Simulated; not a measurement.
# N2CLi2, PBE: a self-consistent calculation at fixed positions

Program: an electronic-structure code (development build), plane waves with its own PAW datasets. The cell matches entry 4031435 of the Crystallography Open Database, at 1.009 times its volume per atom.

## Input

Lengths are in Å, energies in eV and positions fractional. Keys for the starting density, mixing and convergence are left out.

```yaml
crystal:
  lattice:
    - [0.0, 3.698425, 0.0]
    - [3.698425, 0.0, 0.0]
    - [1.849212, 1.849212, -4.347429]
  atoms:
    - { symbol: "N", position: [0.1419, 0.1419, 0.7162] }
    - { symbol: "N", position: [0.8581, 0.8581, 0.2838] }
    - { symbol: C, position: [0.0, 0.0, 0.0] }
    - { symbol: Li, position: [0.75, 0.25, 0.5] }
    - { symbol: Li, position: [0.25, 0.75, 0.5] }
kpoints:
  mp_grid: { grid: [5, 5, 4], shift: [0.0, 0.0, 0.0] }
magnetization:
  spin_polarized: false
scf:
  occupations: { method: gaussian, width: 0.0793 }
  lower_state_search: "off"
hamiltonian:
  pseudopotentials: { kind: paw }
  xc: pbe
basis:
  ecutwfc: 420
```

## Result

- Free energy: -1431.7299 eV per cell, -286.3460 eV per atom (its zero depends on the PAW datasets)
- Energy extrapolated to zero smearing: -1431.7299 eV per cell
- Valence electrons: 20
- k-points at the start of the run: 33
- Spin: not polarised

Electrons near each atom are the smooth valence density's integral over a sphere (radii in Å: N 1.02, C 1.06, Li 1.40). The spheres may overlap, only waves up to 11 Å⁻¹ are summed, and the values aren't ionic charges.

| Atom | Electrons |
|---|---|
| N 1 | 5.36 |
| N 2 | 5.36 |
| C 3 | 5.22 |
| Li 4 | 3.28 |
| Li 5 | 3.28 |

Long-wave Fourier components of the smooth valence density, as its integral over the cell times exp(-iG·r), in electrons:

| h k l | d, Å | Re | Im |
|---|---|---|---|
| 0 0 1 | 4.347 | -3.51 | 0.00 |
| 0 1 1 | 3.403 | 7.25 | 0.00 |
| 1 0 1 | 3.403 | 7.25 | 0.00 |
| 0 1 0 | 3.403 | 7.25 | 0.00 |
| 1 0 0 | 3.403 | 7.25 | 0.00 |
| 1 1 1 | 2.615 | 4.46 | 0.00 |
| 1 -1 0 | 2.615 | 4.46 | 0.00 |
| 0 1 2 | 2.281 | -3.23 | 0.00 |
| 0 1 -1 | 2.281 | -3.23 | 0.00 |
| 1 0 2 | 2.281 | -3.23 | 0.00 |
| 1 0 -1 | 2.281 | -3.23 | 0.00 |
| 1 1 0 | 2.241 | 3.56 | 0.00 |
| 1 1 2 | 2.241 | 3.56 | 0.00 |
| 1 -1 1 | 2.241 | 3.56 | 0.00 |

This state isn't known to be the ground state.
